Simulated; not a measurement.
# BaPtGe3, PBE0: a self-consistent calculation at fixed positions

Program: an electronic-structure code (development build), plane waves with its own PAW datasets. The cell is strained, with displaced atoms. It was generated, and needn't be a real material.

## Input

Lengths are in Å, energies in eV and positions fractional. Keys for the starting density, mixing and convergence are left out.

```yaml
crystal:
  lattice:
    - [0.010784, 4.961674, -0.022648]
    - [4.540414, 0.010784, 0.000525]
    - [2.27501, 2.511624, -5.153353]
  atoms:
    - { symbol: Ba, position: [0.024695, 0.995682, 0.996456] }
    - { symbol: Pt, position: [0.671088, 0.653388, 0.695691] }
    - { symbol: Ge, position: [0.374252, 0.401622, 0.219887] }
    - { symbol: Ge, position: [0.747279, 0.270534, 0.497711] }
    - { symbol: Ge, position: [0.262138, 0.749071, 0.488902] }
kpoints:
  mp_grid: { grid: [3, 3, 2], shift: [0, 0, 0] }
magnetization:
  spin_polarized: false
scf:
  occupations: { method: fermi_dirac }
hamiltonian:
  pseudopotentials: { kind: paw }
  xc: pbe0
basis:
  ecutwfc: 420
```

## Result

The hybrid ran on the mesh above. Its free energy and density were then corrected to a 4×4×4 mesh, by adding the change that a PBE run showed between the two meshes.

- Free energy: -31366.2852 eV per cell, -6273.2570 eV per atom (its zero depends on the PAW datasets)
- Valence electrons: 70
- k-points at the start of the run: 10
- Spin: not polarised

Electrons near each atom are the smooth valence density's integral over a sphere (radii in Å: Ba 1.40, Pt 1.40, Ge 1.40). The spheres may overlap, only waves up to 11 Å⁻¹ are summed, and the values aren't ionic charges.

| Atom | Electrons |
|---|---|
| Ba 1 | 7.34 |
| Pt 2 | 17.07 |
| Ge 3 | 12.83 |
| Ge 4 | 12.93 |
| Ge 5 | 12.83 |

Long-wave Fourier components of the smooth valence density, as its integral over the cell times exp(-iG·r), in electrons:

| h k l | d, Å | Re | Im |
|---|---|---|---|
| 0 0 1 | 5.142 | -20.3 | 1.48 |
| 1 0 1 | 4.485 | -13.0 | -4.94 |
| 1 0 0 | 4.452 | -10.2 | 3.48 |
| 0 1 0 | 4.154 | -13.1 | 5.01 |
| 0 1 1 | 4.153 | -8.63 | -3.17 |
| 1 1 1 | 3.357 | 5.72 | -0.66 |
| 1 -1 0 | 3.342 | 5.58 | -0.97 |
| 1 0 2 | 2.833 | 16.3 | 4.35 |
| 1 1 2 | 2.819 | 21.3 | 0.53 |
| 1 -1 1 | 2.811 | 22.3 | 2.11 |
| 1 0 -1 | 2.808 | 19.5 | -6.69 |
| 1 1 0 | 2.803 | 18.2 | -1.98 |
| 1 -1 -1 | 2.794 | 16.8 | -0.63 |
| 0 1 -1 | 2.736 | 16.9 | -5.82 |

This state isn't known to be the ground state.
